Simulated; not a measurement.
# Au2Ba2Sb2, r2SCAN: a self-consistent calculation at fixed positions

Program: an electronic-structure code (development build), plane waves with its own PAW datasets. The cell matches entry 1510593 of the Crystallography Open Database, at 1.000 times its volume per atom.

## Input

Lengths are in Å, energies in eV and positions fractional. Keys for the starting density, mixing and convergence are left out.

```yaml
crystal:
  lattice:
    - [4.746489, 0.0, 0.0]
    - [-2.373244, 4.110583, 0.0]
    - [0.0, 0.0, 9.298957]
  atoms:
    - { symbol: Au, position: [0.0, 0.0, 0.0] }
    - { symbol: Au, position: [0.0, 0.0, 0.5] }
    - { symbol: Ba, position: [0.3333, 0.6667, 0.25] }
    - { symbol: Ba, position: [0.6666, 0.3333, 0.75] }
    - { symbol: Sb, position: [0.3333, 0.6667, 0.75] }
    - { symbol: Sb, position: [0.6666, 0.3333, 0.25] }
kpoints:
  mp_grid: { grid: [5, 5, 2], shift: [0.0, 0.0, 0.5] }
magnetization:
  spin_polarized: false
scf:
  occupations: { method: gaussian, width: 0.1707 }
  lower_state_search: "off"
hamiltonian:
  pseudopotentials: { kind: paw }
  xc: r2scan
basis:
  ecutwfc: 500
```

## Result

- Free energy: -51250.3168 eV per cell, -8541.7195 eV per atom (its zero depends on the PAW datasets)
- Energy extrapolated to zero smearing: -51250.2817 eV per cell
- Valence electrons: 88
- k-points at the start of the run: 9
- Spin: not polarised

Electrons near each atom are the smooth valence density's integral over a sphere (radii in Å: Au 1.40, Ba 1.40, Sb 1.40). The spheres may overlap, only waves up to 11 Å⁻¹ are summed, and the values aren't ionic charges.

| Atom | Electrons |
|---|---|
| Au 1 | 17.71 |
| Au 2 | 17.71 |
| Ba 3 | 7.66 |
| Ba 4 | 7.66 |
| Sb 5 | 13.34 |
| Sb 6 | 13.34 |

Long-wave Fourier components of the smooth valence density, as its integral over the cell times exp(-iG·r), in electrons:

| h k l | d, Å | Re | Im |
|---|---|---|---|
| 0 0 2 | 4.649 | -4.92 | 0.00 |
| 0 1 0 | 4.111 | 12.9 | 0.00 |
| 1 0 0 | 4.111 | 12.8 | -0.01 |
| 1 -1 0 | 4.111 | 12.8 | -0.01 |
| 0 1 1 | 3.760 | -9.86 | 0.00 |
| 0 1 -1 | 3.760 | 9.86 | 0.00 |
| 1 0 1 | 3.760 | 9.85 | 0.00 |
| 1 0 -1 | 3.760 | -9.85 | 0.00 |
| 1 -1 1 | 3.760 | -9.85 | 0.00 |
| 1 -1 -1 | 3.760 | 9.85 | 0.00 |
| 0 1 2 | 3.080 | 36.7 | 0.00 |
| 0 1 -2 | 3.080 | 36.7 | 0.00 |
| 1 0 2 | 3.080 | 36.7 | 0.00 |
| 1 0 -2 | 3.080 | 36.7 | 0.00 |

This state isn't known to be the ground state.
